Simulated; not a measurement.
# Al2H8Na2, a composed functional: a self-consistent calculation at fixed positions

Program: an electronic-structure code (development build), plane waves with its own PAW datasets. The cell is strained, with displaced atoms. It was generated, and needn't be a real material.

## Input

Lengths are in Å, energies in eV and positions fractional. Keys for the starting density, mixing and convergence are left out.

```yaml
crystal:
  lattice:
    - [0.026034, 5.067556, -0.078061]
    - [4.982419, 0.026034, -0.052066]
    - [2.563053, 2.634992, -5.947362]
  atoms:
    - { symbol: Al, position: [0.539819, 0.503291, 0.990277] }
    - { symbol: Al, position: [0.239099, 0.746613, 0.497553] }
    - { symbol: H, position: [0.311643, 0.907328, 0.655384] }
    - { symbol: H, position: [0.661374, 0.291838, 0.144155] }
    - { symbol: H, position: [0.041891, 0.423961, 0.655501] }
    - { symbol: H, position: [0.197813, 0.573262, 0.129271] }
    - { symbol: H, position: [0.450935, 0.326398, 0.848572] }
    - { symbol: H, position: [0.079653, 0.975624, 0.342267] }
    - { symbol: H, position: [0.729117, 0.84649, 0.835873] }
    - { symbol: H, position: [0.536203, 0.649858, 0.370716] }
    - { symbol: Na, position: [0.98112, 0.990119, 0.013598] }
    - { symbol: Na, position: [0.762656, 0.254499, 0.483544] }
kpoints:
  mp_grid: { grid: [4, 4, 3], shift: [0.0, 0.0, 0.5] }
magnetization:
  spin_polarized: false
scf:
  occupations: { method: fermi_dirac, width: 0.0145 }
  lower_state_search: "off"
hamiltonian:
  pseudopotentials: { kind: paw }
  xc:
    exchange: { pbe: { weight: 1.0, kappa: 0.793, mu: 0.1736 } }
    correlation: pbesol
basis:
  ecutwfc: 420
```

## Result

- Free energy: -4158.0753 eV per cell, -346.5063 eV per atom (its zero depends on the PAW datasets)
- Energy extrapolated to zero smearing: -4158.0753 eV per cell
- Valence electrons: 32
- k-points at the start of the run: 26
- Spin: not polarised

Electrons near each atom are the smooth valence density's integral over a sphere (radii in Å: Al 1.40, H 0.66, Na 1.40). The spheres may overlap, only waves up to 11 Å⁻¹ are summed, and the values aren't ionic charges.

| Atom | Electrons |
|---|---|
| Al 1 | 2.39 |
| Al 2 | 2.39 |
| H 3 | 0.66 |
| H 4 | 0.73 |
| H 5 | 0.69 |
| H 6 | 0.67 |
| H 7 | 0.66 |
| H 8 | 0.67 |
| H 9 | 0.67 |
| H 10 | 0.71 |
| Na 11 | 8.19 |
| Na 12 | 8.20 |

Long-wave Fourier components of the smooth valence density, as the integral over the cell of the density times exp(-iG·r), in electrons:

| h k l | d, Å | Re | Im |
|---|---|---|---|
| 0 0 1 | 5.879 | 0.05 | -1.14 |
| 1 0 1 | 4.704 | 5.56 | -5.00 |
| 0 1 1 | 4.620 | 5.07 | 5.42 |
| 1 0 0 | 4.602 | 6.10 | 6.55 |
| 0 1 0 | 4.554 | 5.25 | -5.24 |
| 1 1 1 | 3.570 | -0.24 | 0.45 |
| 1 -1 0 | 3.534 | 0.01 | 0.64 |
| 1 0 2 | 3.146 | 4.06 | 4.70 |
| 0 1 2 | 3.111 | 6.08 | -5.65 |
| 1 1 2 | 3.101 | 14.5 | 0.92 |
| 1 0 -1 | 3.056 | 4.05 | -3.61 |
| 0 1 -1 | 3.050 | 6.16 | 5.89 |
| 1 -1 1 | 3.038 | 14.0 | -0.27 |
| 1 -1 -1 | 3.020 | 14.1 | -0.18 |

This state isn't known to be the ground state.
